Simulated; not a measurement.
# Cu2O4, PBE: a self-consistent calculation at fixed positions

Program: an electronic-structure code (development build), plane waves with its own PAW datasets. The cell is a known structure type with other elements put in, then strained and with its atoms displaced. It was generated, and needn't be a real material.

## Input

Lengths are in Å, energies in eV and positions fractional. Keys for the starting density, mixing and convergence are left out.

```yaml
crystal:
  lattice:
    - [4.315887, 0.005002, -0.002371]
    - [0.005002, 4.325403, -0.002265]
    - [-0.001619, -0.001547, 2.95532]
  atoms:
    - { symbol: Cu, position: [0.022488, 0.985881, 0.10289], spin: 1, spin_axis: [-0.96876, 0.22883, -0.09563] }
    - { symbol: Cu, position: [0.513948, 0.477755, 0.484801], spin: 1, spin_axis: [0.03916, 0.95936, 0.27944] }
    - { symbol: O, position: [0.287595, 0.321799, 0.017019] }
    - { symbol: O, position: [0.207215, 0.82985, 0.524603] }
    - { symbol: O, position: [0.660212, 0.764415, 0.039492] }
    - { symbol: O, position: [0.784264, 0.189571, 0.511143] }
kpoints:
  mp_grid: { grid: [4, 4, 6], shift: [0.0, 0.5, 0.5] }
magnetization:
  noncollinear: true
  spin_orbit: false
scf:
  occupations: { method: fermi_dirac }
hamiltonian:
  pseudopotentials: { kind: paw }
  xc: pbe
basis:
  ecutwfc: 420
```

## Result

- Free energy: -15509.0712 eV per cell, -2584.8452 eV per atom (its zero depends on the PAW datasets)
- Energy extrapolated to zero smearing: -15509.0024 eV per cell
- Valence electrons: 62
- k-points at the start of the run: 48
- Spin: spinor wavefunctions, with every site's spin moment under 0.01 μB

Electrons near each atom are the smooth valence density's integral over a sphere (radii in Å: Cu 1.40, O 0.95). The spheres may overlap, only waves up to 11 Å⁻¹ are summed, and the values aren't ionic charges.

| Atom | Electrons |
|---|---|
| Cu 1 | 20.51 |
| Cu 2 | 19.92 |
| O 3 | 5.60 |
| O 4 | 5.71 |
| O 5 | 5.52 |
| O 6 | 5.65 |

Long-wave Fourier components of the smooth valence density, as its integral over the cell times exp(-iG·r), in electrons:

| h k l | d, Å | Re | Im |
|---|---|---|---|
| 0 1 0 | 4.325 | 2.70 | -0.61 |
| 1 0 0 | 4.316 | -1.61 | -1.47 |
| 1 1 0 | 3.059 | 30.0 | 0.51 |
| 1 -1 0 | 3.052 | 28.9 | -3.54 |
| 0 0 1 | 2.955 | -2.95 | -10.5 |
| 0 1 -1 | 2.441 | 17.7 | 9.21 |
| 1 0 -1 | 2.440 | 18.7 | 2.43 |
| 0 1 1 | 2.439 | 19.3 | -2.88 |
| 1 0 1 | 2.437 | 18.1 | -8.89 |
| 0 2 0 | 2.163 | 13.9 | 9.09 |
| 2 0 0 | 2.158 | 13.2 | -7.19 |
| 1 1 -1 | 2.127 | -13.5 | 6.31 |
| 1 1 1 | 2.124 | -14.2 | -6.84 |
| 1 -1 -1 | 2.123 | 9.34 | 13.0 |

This state isn't known to be the ground state.
